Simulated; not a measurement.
# PdBiCa3, a composed functional: a self-consistent calculation at fixed positions

Program: an electronic-structure code (development build), plane waves with its own PAW datasets. The cell is a known structure type with other elements put in, at an estimated volume. It was generated, and needn't be a real material.

## Input

Lengths are in Å, energies in eV and positions fractional. Keys for the starting density, mixing and convergence are left out.

```yaml
crystal:
  lattice:
    - [5.027838, 0.0, 0.0]
    - [0.0, 5.027838, 0.0]
    - [0.0, 0.0, 5.027838]
  atoms:
    - { symbol: Pd, position: [0.5, 0.5, 0.5], spin: 0.7 }
    - { symbol: Bi, position: [0.0, 0.0, 0.0] }
    - { symbol: Ca, position: [0.0, 0.5, 0.5] }
    - { symbol: Ca, position: [0.5, 0.0, 0.5] }
    - { symbol: Ca, position: [0.5, 0.5, 0.0] }
  symmetry: { detect: false, time_reversal: true }
kpoints:
  mp_grid: { grid: [2, 2, 2], shift: [0, 0, 0] }
magnetization:
  spin_polarized: true
scf:
  occupations: { method: fermi_dirac }
hamiltonian:
  pseudopotentials: { kind: paw }
  xc: { exchange: pbe, correlation: pbe, exx: { coeff: 0.325 } }
basis:
  ecutwfc: 420
```

## Result

The hybrid ran on the mesh above. Its free energy and density were then corrected to a 4×4×4 mesh, by adding the change that a PBE run showed between the two meshes.

- Free energy: -24829.0603 eV per cell, -4965.8121 eV per atom (its zero depends on the PAW datasets)
- Valence electrons: 63
- k-points at the start of the run: 8
- Spin: collinear
- Total spin moment of the cell: about -0.2 μB

Electrons near each atom are the smooth valence density's integral over a sphere (radii in Å: Pd 1.40, Bi 1.40, Ca 1.40). The spheres may overlap, only waves up to 11 Å⁻¹ are summed, and the values aren't ionic charges. The spin moments are the program's own, from other spheres that don't overlap.

| Atom | Electrons | Spin moment, μB |
|---|---|---|
| Pd 1 | 17.85 | 0.00 |
| Bi 2 | 12.93 | -0.01 |
| Ca 3 | 8.66 | -0.01 |
| Ca 4 | 8.66 | -0.01 |
| Ca 5 | 8.64 | 0.00 |

Long-wave Fourier components of the smooth valence density, as its integral over the cell times exp(-iG·r), in electrons:

| h k l | d, Å | Re | Im |
|---|---|---|---|
| 0 0 1 | 5.028 | -11.4 | 0.00 |
| 0 1 0 | 5.028 | -11.4 | 0.00 |
| 1 0 0 | 5.028 | -11.4 | 0.00 |
| 0 1 1 | 3.555 | 16.3 | 0.00 |
| 0 1 -1 | 3.555 | 16.3 | 0.00 |
| 1 0 1 | 3.555 | 16.3 | 0.00 |
| 1 0 -1 | 3.555 | 16.3 | 0.00 |
| 1 1 0 | 3.555 | 16.3 | 0.00 |
| 1 -1 0 | 3.555 | 16.3 | 0.00 |
| 1 1 1 | 2.903 | 12.5 | 0.00 |
| 1 1 -1 | 2.903 | 12.5 | 0.00 |
| 1 -1 1 | 2.903 | 12.5 | 0.00 |
| 1 -1 -1 | 2.903 | 12.5 | 0.00 |
| 0 0 2 | 2.514 | 30.5 | 0.00 |

This state isn't known to be the ground state.
